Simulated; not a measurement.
# Eu2O4Cu, a composed functional: a self-consistent calculation at fixed positions

Program: an electronic-structure code (development build), plane waves with its own PAW datasets. The cell is a known structure type with other elements put in, at an estimated volume. It was generated, and needn't be a real material.

## Input

Lengths are in Å, energies in eV and positions fractional. Keys for the starting density, mixing and convergence are left out.

```yaml
crystal:
  lattice:
    - [0.0, 3.80539006, 0.0]
    - [3.80539006, 0.0, 0.0]
    - [1.90269552, 1.90269552, -6.0734632]
  atoms:
    - { symbol: Eu, position: [0.356, 0.356, 0.288] }
    - { symbol: Eu, position: [0.644, 0.644, 0.712] }
    - { symbol: O, position: [0.5, 0.0, 0.0] }
    - { symbol: O, position: [0.0, 0.5, 0.0] }
    - { symbol: Cu, position: [0.0, 0.0, 0.0] }
    - { symbol: O, position: [0.166, 0.166, 0.668] }
    - { symbol: O, position: [0.834, 0.834, 0.332] }
kpoints:
  mp_grid: { grid: [5, 5, 3], shift: [0.5, 0.5, 0.0] }
magnetization:
  spin_polarized: false
scf:
  occupations: { method: fermi_dirac }
  lower_state_search: "off"
hamiltonian:
  pseudopotentials: { kind: paw }
  xc: { exchange: rpbe, correlation: lda }
basis:
  ecutwfc: 420
```

## Result

- Free energy: -26662.6788 eV per cell, -3808.9541 eV per atom (its zero depends on the PAW datasets)
- Energy extrapolated to zero smearing: -26662.2970 eV per cell
- Valence electrons: 77
- k-points at the start of the run: 24
- Spin: not polarised

Electrons near each atom are the smooth valence density's integral over a sphere (radii in Å: Eu 1.40, O 0.95, Cu 1.40). The spheres may overlap, only waves up to 11 Å⁻¹ are summed, and the values aren't ionic charges.

| Atom | Electrons |
|---|---|
| Eu 1 | 14.72 |
| Eu 2 | 14.72 |
| O 3 | 5.76 |
| O 4 | 5.76 |
| Cu 5 | 19.77 |
| O 6 | 5.70 |
| O 7 | 5.70 |

Long-wave Fourier components of the smooth valence density, as its integral over the cell times exp(-iG·r), in electrons:

| h k l | d, Å | Re | Im |
|---|---|---|---|
| 0 0 1 | 6.074 | 16.6 | 0.00 |
| 0 1 0 | 3.631 | 6.77 | 0.00 |
| 0 1 1 | 3.631 | 6.77 | 0.00 |
| 1 0 0 | 3.631 | 6.77 | 0.00 |
| 1 0 1 | 3.631 | 6.77 | 0.00 |
| 0 0 2 | 3.037 | 1.63 | 0.00 |
| 0 1 2 | 2.773 | 21.6 | 0.00 |
| 0 1 -1 | 2.773 | 21.6 | 0.00 |
| 1 0 2 | 2.773 | 21.6 | 0.00 |
| 1 0 -1 | 2.773 | 21.6 | 0.00 |
| 1 1 1 | 2.691 | 31.2 | 0.00 |
| 1 -1 0 | 2.691 | 31.2 | 0.00 |
| 1 1 0 | 2.460 | -2.42 | 0.00 |
| 1 1 2 | 2.460 | -2.42 | 0.00 |

A later search on this cell and these settings reached a state 1.6 meV per atom lower, so the state above isn't the ground state.
